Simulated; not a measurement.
# Au2Ni2O8, a composed functional: a self-consistent calculation at fixed positions

Program: an electronic-structure code (development build), plane waves with its own PAW datasets. The cell is a known structure type with other elements put in, at an estimated volume. It was generated, and needn't be a real material.

## Input

Lengths are in Å, energies in eV and positions fractional. Keys for the starting density, mixing and convergence are left out.

```yaml
crystal:
  lattice:
    - [0.0, 4.6106644, 0.0]
    - [4.6106644, 0.0, 0.0]
    - [2.3053327, 2.3053327, -5.4938343]
  atoms:
    - { symbol: Au, position: [0.875, 0.625, 0.75] }
    - { symbol: Au, position: [0.125, 0.375, 0.25] }
    - { symbol: Ni, position: [0.375, 0.125, 0.75] }
    - { symbol: Ni, position: [0.625, 0.875, 0.25] }
    - { symbol: O, position: [0.1577, 0.2824, 0.9098] }
    - { symbol: O, position: [0.7824, 0.9325, 0.4098] }
    - { symbol: O, position: [0.4325, 0.8078, 0.9098] }
    - { symbol: O, position: [0.3078, 0.6577, 0.4098] }
    - { symbol: O, position: [0.8423, 0.7176, 0.0902] }
    - { symbol: O, position: [0.2176, 0.0675, 0.5902] }
    - { symbol: O, position: [0.5675, 0.1922, 0.0902] }
    - { symbol: O, position: [0.6922, 0.3423, 0.5902] }
kpoints:
  mp_grid: { grid: [4, 4, 4], shift: [0.0, 0.0, 0.0] }
magnetization:
  spin_polarized: false
scf:
  occupations: { method: fermi_dirac }
  lower_state_search: "off"
hamiltonian:
  pseudopotentials: { kind: paw }
  xc: { exchange: { rpbe: 0.8, slater: 0.2 }, correlation: pbesol }
basis:
  ecutwfc: 420
```

## Result

- Free energy: -42361.6195 eV per cell, -3530.1350 eV per atom (its zero depends on the PAW datasets)
- Energy extrapolated to zero smearing: -42361.4945 eV per cell
- Valence electrons: 122
- k-points at the start of the run: 14
- Spin: not polarised

Electrons near each atom are the smooth valence density's integral over a sphere (radii in Å: Au 1.40, Ni 1.38, O 0.95). The spheres may overlap, only waves up to 11 Å⁻¹ are summed, and the values aren't ionic charges.

| Atom | Electrons |
|---|---|
| Au 1 | 17.76 |
| Au 2 | 17.76 |
| Ni 3 | 22.51 |
| Ni 4 | 22.51 |
| O 5 | 5.80 |
| O 6 | 5.80 |
| O 7 | 5.80 |
| O 8 | 5.80 |
| O 9 | 5.80 |
| O 10 | 5.80 |
| O 11 | 5.80 |
| O 12 | 5.80 |

Long-wave Fourier components of the smooth valence density, as its integral over the cell times exp(-iG·r), in electrons:

| h k l | d, Å | Re | Im |
|---|---|---|---|
| 0 1 1 | 4.252 | 6.14 | 0.00 |
| 1 0 1 | 4.252 | 6.14 | 0.00 |
| 0 1 0 | 4.252 | 6.14 | 0.00 |
| 1 0 0 | 4.252 | -6.14 | 0.00 |
| 0 1 2 | 2.868 | -9.99 | 0.00 |
| 0 1 -1 | 2.868 | -9.99 | 0.00 |
| 1 0 2 | 2.868 | 9.99 | 0.00 |
| 1 0 -1 | 2.868 | -9.99 | 0.00 |
| 1 1 0 | 2.804 | -48.4 | 0.00 |
| 1 1 2 | 2.804 | 48.4 | 0.00 |
| 1 -1 1 | 2.804 | 48.4 | 0.00 |
| 1 -1 -1 | 2.804 | -48.4 | 0.00 |
| 0 0 2 | 2.747 | -33.0 | 0.00 |
| 0 2 1 | 2.305 | 24.4 | 0.00 |

This state isn't known to be the ground state.
